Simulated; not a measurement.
# Sc2Ce2Si2, PBE: a self-consistent calculation at fixed positions

Program: an electronic-structure code (development build), plane waves with its own PAW datasets. The cell is strained, with displaced atoms. It was generated, and needn't be a real material.

## Input

Lengths are in Å, energies in eV and positions fractional. Keys for the starting density, mixing and convergence are left out.

```yaml
crystal:
  lattice:
    - [-0.024547, 4.293656, 0.061402]
    - [4.286547, -0.024547, 0.020371]
    - [2.093578, 2.021758, -7.988082]
  atoms:
    - { symbol: Sc, position: [0.461347, 0.977467, 0.016358] }
    - { symbol: Sc, position: [0.997579, 0.474217, 0.998659] }
    - { symbol: Ce, position: [0.31449, 0.292809, 0.358579] }
    - { symbol: Ce, position: [0.689732, 0.665162, 0.649646] }
    - { symbol: Si, position: [0.118919, 0.082598, 0.760469] }
    - { symbol: Si, position: [0.881434, 0.916043, 0.251365] }
kpoints:
  mp_grid: { grid: [4, 4, 3], shift: [0.0, 0.5, 0.5] }
magnetization:
  spin_polarized: false
scf:
  occupations: { method: fermi_dirac }
  lower_state_search: "off"
hamiltonian:
  pseudopotentials: { kind: paw }
  xc: pbe
basis:
  ecutwfc: 420
```

## Result

- Free energy: -18697.5315 eV per cell, -3116.2553 eV per atom (its zero depends on the PAW datasets)
- Energy extrapolated to zero smearing: -18697.2257 eV per cell
- Valence electrons: 54
- k-points at the start of the run: 24
- Spin: not polarised

Electrons near each atom are the smooth valence density's integral over a sphere (radii in Å: Sc 1.40, Ce 1.40, Si 1.40). The spheres may overlap, only waves up to 11 Å⁻¹ are summed, and the values aren't ionic charges.

| Atom | Electrons |
|---|---|
| Sc 1 | 9.57 |
| Sc 2 | 9.58 |
| Ce 3 | 9.31 |
| Ce 4 | 9.29 |
| Si 5 | 3.29 |
| Si 6 | 3.34 |

Long-wave Fourier components of the smooth valence density, as its integral over the cell times exp(-iG·r), in electrons:

| h k l | d, Å | Re | Im |
|---|---|---|---|
| 0 0 1 | 8.026 | 7.58 | -0.63 |
| 1 0 0 | 4.176 | -1.97 | -1.77 |
| 0 1 0 | 4.151 | -1.62 | -0.90 |
| 0 1 1 | 4.131 | -4.56 | -1.88 |
| 1 0 1 | 4.117 | -3.94 | -0.78 |
| 0 0 2 | 4.013 | 7.78 | -0.97 |
| 1 0 -1 | 3.396 | 8.97 | -2.28 |
| 0 1 -1 | 3.361 | 8.81 | 2.21 |
| 0 1 2 | 3.330 | 8.11 | -0.63 |
| 1 0 2 | 3.303 | 8.41 | -0.57 |
| 1 -1 0 | 3.051 | -1.14 | -1.06 |
| 1 1 1 | 3.015 | -1.10 | -2.18 |
| 1 -1 -1 | 2.864 | -17.3 | 0.29 |
| 1 1 0 | 2.848 | -16.6 | -4.00 |

This state isn't known to be the ground state.
